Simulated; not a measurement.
# Cl8Tl2PdHg2, PBE: a self-consistent calculation at fixed positions

Program: an electronic-structure code (development build), plane waves with its own PAW datasets. The cell matches entry 1530144 of the Crystallography Open Database, at 0.992 times its volume per atom.

## Input

Lengths are in Å, energies in eV and positions fractional. Keys for the starting density, mixing and convergence are left out.

```yaml
crystal:
  lattice:
    - [5.662995, 3.354519, 0.0]
    - [5.662995, -3.354519, 0.0]
    - [3.217297, 0.0, -9.176883]
  atoms:
    - { symbol: Cl, position: [0.9177, 0.9177, 0.695] }
    - { symbol: Cl, position: [0.0823, 0.0823, 0.305] }
    - { symbol: Tl, position: [0.3982, 0.3982, 0.8356] }
    - { symbol: Tl, position: [0.6018, 0.6018, 0.1644] }
    - { symbol: Pd, position: [0.0, 0.0, 0.0] }
    - { symbol: Cl, position: [0.3494, 0.3494, 0.494] }
    - { symbol: Cl, position: [0.6506, 0.6506, 0.506] }
    - { symbol: Hg, position: [0.134, 0.134, 0.5993] }
    - { symbol: Hg, position: [0.866, 0.866, 0.4007] }
    - { symbol: Cl, position: [0.8965, 0.3759, 0.8711] }
    - { symbol: Cl, position: [0.6241, 0.1035, 0.1289] }
    - { symbol: Cl, position: [0.1035, 0.6241, 0.1289] }
    - { symbol: Cl, position: [0.3759, 0.8965, 0.8711] }
kpoints:
  mp_grid: { grid: [3, 3, 2], shift: [0.5, 0.5, 0.0] }
magnetization:
  spin_polarized: false
scf:
  occupations: { method: fermi_dirac }
  lower_state_search: "off"
hamiltonian:
  pseudopotentials: { kind: paw }
  xc: pbe
basis:
  ecutwfc: 420
```

## Result

- Free energy: -66133.4726 eV per cell, -5087.1902 eV per atom (its zero depends on the PAW datasets)
- Energy extrapolated to zero smearing: -66133.4724 eV per cell
- Valence electrons: 140
- k-points at the start of the run: 8
- Spin: not polarised

Electrons near each atom are the smooth valence density's integral over a sphere (radii in Å: Cl 1.28, Tl 1.40, Pd 1.40, Hg 1.40). The spheres may overlap, only waves up to 11 Å⁻¹ are summed, and the values aren't ionic charges.

| Atom | Electrons |
|---|---|
| Cl 1 | 6.22 |
| Cl 2 | 6.22 |
| Tl 3 | 11.10 |
| Tl 4 | 11.10 |
| Pd 5 | 17.47 |
| Cl 6 | 6.22 |
| Cl 7 | 6.22 |
| Hg 8 | 18.57 |
| Hg 9 | 18.57 |
| Cl 10 | 6.24 |
| Cl 11 | 6.24 |
| Cl 12 | 6.24 |
| Cl 13 | 6.24 |

Long-wave Fourier components of the smooth valence density, as its integral over the cell times exp(-iG·r), in electrons:

| h k l | d, Å | Re | Im |
|---|---|---|---|
| 0 0 1 | 9.177 | -0.67 | 0.00 |
| 1 0 0 | 5.682 | 25.9 | 0.00 |
| 0 1 0 | 5.682 | 25.9 | 0.00 |
| 1 1 1 | 5.472 | 31.4 | 0.00 |
| 1 1 0 | 5.344 | 16.6 | 0.00 |
| 1 0 1 | 5.263 | 13.1 | 0.00 |
| 0 1 1 | 5.263 | 13.1 | 0.00 |
| 0 0 2 | 4.588 | 17.0 | 0.00 |
| 0 1 -1 | 4.490 | -25.8 | 0.00 |
| 1 0 -1 | 4.490 | -25.8 | 0.00 |
| 1 1 2 | 4.244 | -16.4 | 0.00 |
| 1 1 -1 | 4.070 | 9.59 | 0.00 |
| 0 1 2 | 3.923 | 7.42 | 0.00 |
| 1 0 2 | 3.923 | 7.42 | 0.00 |

This state isn't known to be the ground state.
